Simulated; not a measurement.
# AgBr, PBE: a self-consistent calculation at fixed positions

Program: an electronic-structure code (development build), plane waves with its own PAW datasets. The cell is a known structure type with other elements put in, at an estimated volume. It was generated, and needn't be a real material.

## Input

Lengths are in Å, energies in eV and positions fractional. Keys for the starting density, mixing and convergence are left out.

```yaml
crystal:
  lattice:
    - [3.681184, 0.0, 0.0]
    - [0.0, 3.681184, 0.0]
    - [0.0, 0.0, 3.681184]
  atoms:
    - { symbol: Ag, position: [0.0, 0.0, 0.0] }
    - { symbol: Br, position: [0.5, 0.5, 0.5] }
kpoints:
  mp_grid: { grid: [5, 5, 5], shift: [0.0, 0.0, 0.0] }
magnetization:
  spin_polarized: false
scf:
  occupations: { method: fermi_dirac }
  lower_state_search: "off"
hamiltonian:
  pseudopotentials: { kind: paw }
  xc: pbe
basis:
  ecutwfc: 420
```

## Result

- Free energy: -10373.9578 eV per cell, -5186.9789 eV per atom (its zero depends on the PAW datasets)
- Energy extrapolated to zero smearing: -10373.9541 eV per cell
- Valence electrons: 26
- k-points at the start of the run: 10
- Spin: not polarised

Electrons near each atom are the smooth valence density's integral over a sphere (radii in Å: Ag 1.40, Br 1.40). The spheres may overlap, only waves up to 11 Å⁻¹ are summed, and the values aren't ionic charges.

| Atom | Electrons |
|---|---|
| Ag 1 | 17.72 |
| Br 2 | 6.00 |

Long-wave Fourier components of the smooth valence density, as its integral over the cell times exp(-iG·r), in electrons:

| h k l | d, Å | Re | Im |
|---|---|---|---|
| 0 0 1 | 3.681 | 10.4 | 0.00 |
| 0 1 0 | 3.681 | 10.4 | 0.00 |
| 1 0 0 | 3.681 | 10.4 | 0.00 |
| 0 1 1 | 2.603 | 13.4 | 0.00 |
| 0 1 -1 | 2.603 | 13.4 | 0.00 |
| 1 0 1 | 2.603 | 13.4 | 0.00 |
| 1 0 -1 | 2.603 | 13.4 | 0.00 |
| 1 1 0 | 2.603 | 13.4 | 0.00 |
| 1 -1 0 | 2.603 | 13.4 | 0.00 |
| 1 1 1 | 2.125 | 8.17 | 0.00 |
| 1 1 -1 | 2.125 | 8.17 | 0.00 |
| 1 -1 1 | 2.125 | 8.17 | 0.00 |
| 1 -1 -1 | 2.125 | 8.17 | 0.00 |
| 0 0 2 | 1.841 | 7.92 | 0.00 |

This state isn't known to be the ground state.
